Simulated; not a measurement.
# Y2B2Al2, a composed functional: a self-consistent calculation at fixed positions

Program: an electronic-structure code (development build), plane waves with its own PAW datasets. The cell is a known structure type with other elements put in, at an estimated volume. It was generated, and needn't be a real material.

## Input

Lengths are in Å, energies in eV and positions fractional. Keys for the starting density, mixing and convergence are left out.

```yaml
crystal:
  lattice:
    - [3.738319, 0.0, 0.0]
    - [1.86916, -4.818604, 0.0]
    - [0.0, 0.0, -5.342047]
  atoms:
    - { symbol: "Y", position: [0.3058, 0.3884, 0.75] }
    - { symbol: "Y", position: [0.6942, 0.6116, 0.25] }
    - { symbol: B, position: [0.5992, 0.8016, 0.75] }
    - { symbol: B, position: [0.4008, 0.1984, 0.25] }
    - { symbol: Al, position: [0.0, 0.0, 0.0] }
    - { symbol: Al, position: [0.0, 0.0, 0.5] }
kpoints:
  mp_grid: { grid: [4, 3, 2], shift: [0, 0, 0] }
magnetization:
  spin_polarized: false
scf:
  occupations: { method: fermi_dirac }
hamiltonian:
  pseudopotentials: { kind: paw }
  xc: { preset: r2scan0, exx: 0.399 }
basis:
  ecutwfc: 500
```

## Result

The hybrid ran on the mesh above. Its free energy and density were then corrected to a 5×4×4 mesh, by adding the change that an r2SCAN run showed between the two meshes.

- Free energy: -9112.5359 eV per cell, -1518.7560 eV per atom (its zero depends on the PAW datasets)
- Valence electrons: 34
- k-points at the start of the run: 14
- Spin: not polarised

Electrons near each atom are the smooth valence density's integral over a sphere (radii in Å: Y 1.40, B 1.15, Al 1.40). The spheres may overlap, only waves up to 11 Å⁻¹ are summed, and the values aren't ionic charges.

| Atom | Electrons |
|---|---|
| Y 1 | 8.97 |
| Y 2 | 8.97 |
| B 3 | 2.55 |
| B 4 | 2.55 |
| Al 5 | 2.30 |
| Al 6 | 2.30 |

Long-wave Fourier components of the smooth valence density, as its integral over the cell times exp(-iG·r), in electrons:

| h k l | d, Å | Re | Im |
|---|---|---|---|
| 0 1 0 | 4.819 | -7.47 | 0.00 |
| 0 1 1 | 3.578 | 4.79 | 0.00 |
| 0 1 -1 | 3.578 | -4.79 | 0.00 |
| 1 0 0 | 3.485 | -5.26 | 0.00 |
| 1 1 0 | 3.485 | -5.25 | 0.00 |
| 1 0 1 | 2.919 | 7.90 | 0.00 |
| 1 0 -1 | 2.919 | -7.90 | 0.00 |
| 1 1 1 | 2.919 | -7.90 | 0.00 |
| 1 1 -1 | 2.919 | 7.90 | 0.00 |
| 0 0 2 | 2.671 | -10.8 | 0.00 |
| 1 -1 0 | 2.436 | 7.61 | 0.00 |
| 1 2 0 | 2.436 | 7.61 | 0.00 |
| 0 2 0 | 2.409 | 0.04 | 0.00 |
| 0 1 2 | 2.336 | 5.24 | 0.00 |

This state isn't known to be the ground state.
